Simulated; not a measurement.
# Si16C15B, r2SCAN: a self-consistent calculation at fixed positions

Program: an electronic-structure code (development build), plane waves with its own PAW datasets. The cell is a crystal's, with a point defect. It was generated, and needn't be a real material.

## Input

Lengths are in Å, energies in eV and positions fractional. Keys for the starting density, mixing and convergence are left out.

```yaml
crystal:
  lattice:
    - [6.12118168, 0.0, 0.0]
    - [-3.06059084, 5.30109883, 0.0]
    - [0.0, 0.0, 9.88570841]
  atoms:
    - { symbol: Si, position: [0.166666667, 0.833333333, 0.0] }
    - { symbol: Si, position: [0.166666667, 0.833333333, 0.5] }
    - { symbol: Si, position: [0.165498734, 0.332749367, 0.99978802] }
    - { symbol: Si, position: [0.166666667, 0.333333333, 0.5] }
    - { symbol: Si, position: [0.667250633, 0.834501266, 0.99978802] }
    - { symbol: Si, position: [0.666666667, 0.833333333, 0.5] }
    - { symbol: Si, position: [0.667250633, 0.332749367, 0.99978802] }
    - { symbol: Si, position: [0.666666667, 0.333333333, 0.5] }
    - { symbol: Si, position: [0.333333333, 0.666666667, 0.25] }
    - { symbol: Si, position: [0.333333333, 0.666666667, 0.75] }
    - { symbol: Si, position: [0.333333333, 0.166666667, 0.25] }
    - { symbol: Si, position: [0.333333333, 0.166666667, 0.75] }
    - { symbol: Si, position: [0.833333333, 0.666666667, 0.25] }
    - { symbol: Si, position: [0.833333333, 0.666666667, 0.75] }
    - { symbol: Si, position: [0.833333333, 0.166666667, 0.25] }
    - { symbol: Si, position: [0.833333333, 0.166666667, 0.750661193] }
    - { symbol: C, position: [0.166666667, 0.833333333, 0.1895] }
    - { symbol: C, position: [0.166666667, 0.833333333, 0.6895] }
    - { symbol: C, position: [0.166666667, 0.333333333, 0.1895] }
    - { symbol: C, position: [0.166666667, 0.333333333, 0.6895] }
    - { symbol: C, position: [0.666666667, 0.833333333, 0.1895] }
    - { symbol: C, position: [0.666666667, 0.833333333, 0.6895] }
    - { symbol: C, position: [0.666666667, 0.333333333, 0.1895] }
    - { symbol: C, position: [0.666666667, 0.333333333, 0.6895] }
    - { symbol: C, position: [0.333333333, 0.666666667, 0.4395] }
    - { symbol: C, position: [0.333333333, 0.666666667, 0.9395] }
    - { symbol: C, position: [0.333333333, 0.166666667, 0.4395] }
    - { symbol: C, position: [0.333333333, 0.166666667, 0.9395] }
    - { symbol: C, position: [0.833333333, 0.666666667, 0.4395] }
    - { symbol: C, position: [0.833333333, 0.666666667, 0.9395] }
    - { symbol: C, position: [0.833333333, 0.166666667, 0.4395] }
    - { symbol: B, position: [0.833333333, 0.166666667, 0.9395], spin: 1.0 }
kpoints:
  mp_grid: { grid: [4, 4, 2], shift: [0.0, 0.0, 0.5] }
magnetization:
  spin_polarized: true
scf:
  occupations: { method: fermi_dirac, width: 0.0576 }
hamiltonian:
  pseudopotentials: { kind: paw }
  xc: r2scan
basis:
  ecutwfc: 500
```

## Result

- Free energy: -14162.9599 eV per cell, -442.5925 eV per atom (its zero depends on the PAW datasets)
- Energy extrapolated to zero smearing: -14162.9406 eV per cell
- Valence electrons: 127
- k-points at the start of the run: 5
- Spin: collinear, with every site's spin moment under 0.01 μB

Electrons near each atom are the smooth valence density's integral over a sphere (radii in Å: Si 1.40, C 1.06, B 1.15). The spheres may overlap, only waves up to 11 Å⁻¹ are summed, and the values aren't ionic charges.

| Atom | Electrons |
|---|---|
| Si 1 | 4.65 |
| Si 2 | 4.66 |
| Si 3 | 4.63 |
| Si 4 | 4.66 |
| Si 5 | 4.63 |
| Si 6 | 4.66 |
| Si 7 | 4.63 |
| Si 8 | 4.66 |
| Si 9 | 4.65 |
| Si 10 | 4.65 |
| Si 11 | 4.65 |
| Si 12 | 4.65 |
| Si 13 | 4.65 |
| Si 14 | 4.65 |
| Si 15 | 4.65 |
| Si 16 | 4.65 |
| C 17 | 4.35 |
| C 18 | 4.36 |
| C 19 | 4.35 |
| C 20 | 4.35 |
| C 21 | 4.35 |
| C 22 | 4.35 |
| C 23 | 4.35 |
| C 24 | 4.35 |
| C 25 | 4.36 |
| C 26 | 4.33 |
| C 27 | 4.36 |
| C 28 | 4.33 |
| C 29 | 4.36 |
| C 30 | 4.33 |
| C 31 | 4.36 |
| B 32 | 3.80 |

Long-wave Fourier components of the smooth valence density, as its integral over the cell times exp(-iG·r), in electrons:

| h k l | d, Å | Re | Im |
|---|---|---|---|
| 0 0 1 | 9.886 | -0.88 | -0.34 |
| 0 1 0 | 5.301 | -0.42 | 0.74 |
| 1 0 0 | 5.301 | -0.42 | -0.74 |
| 1 -1 0 | 5.301 | 0.42 | -0.74 |
| 0 0 2 | 4.943 | -0.66 | -0.60 |
| 0 1 1 | 4.672 | -0.65 | 0.52 |
| 0 1 -1 | 4.672 | -0.11 | 0.84 |
| 1 0 1 | 4.672 | -0.11 | -0.84 |
| 1 0 -1 | 4.672 | -0.65 | -0.52 |
| 1 -1 1 | 4.672 | 0.65 | -0.52 |
| 1 -1 -1 | 4.672 | 0.11 | -0.84 |
| 0 1 2 | 3.615 | -0.81 | 0.26 |
| 0 1 -2 | 3.615 | 0.20 | 0.83 |
| 1 0 2 | 3.615 | 0.20 | -0.83 |

This state isn't known to be the ground state.
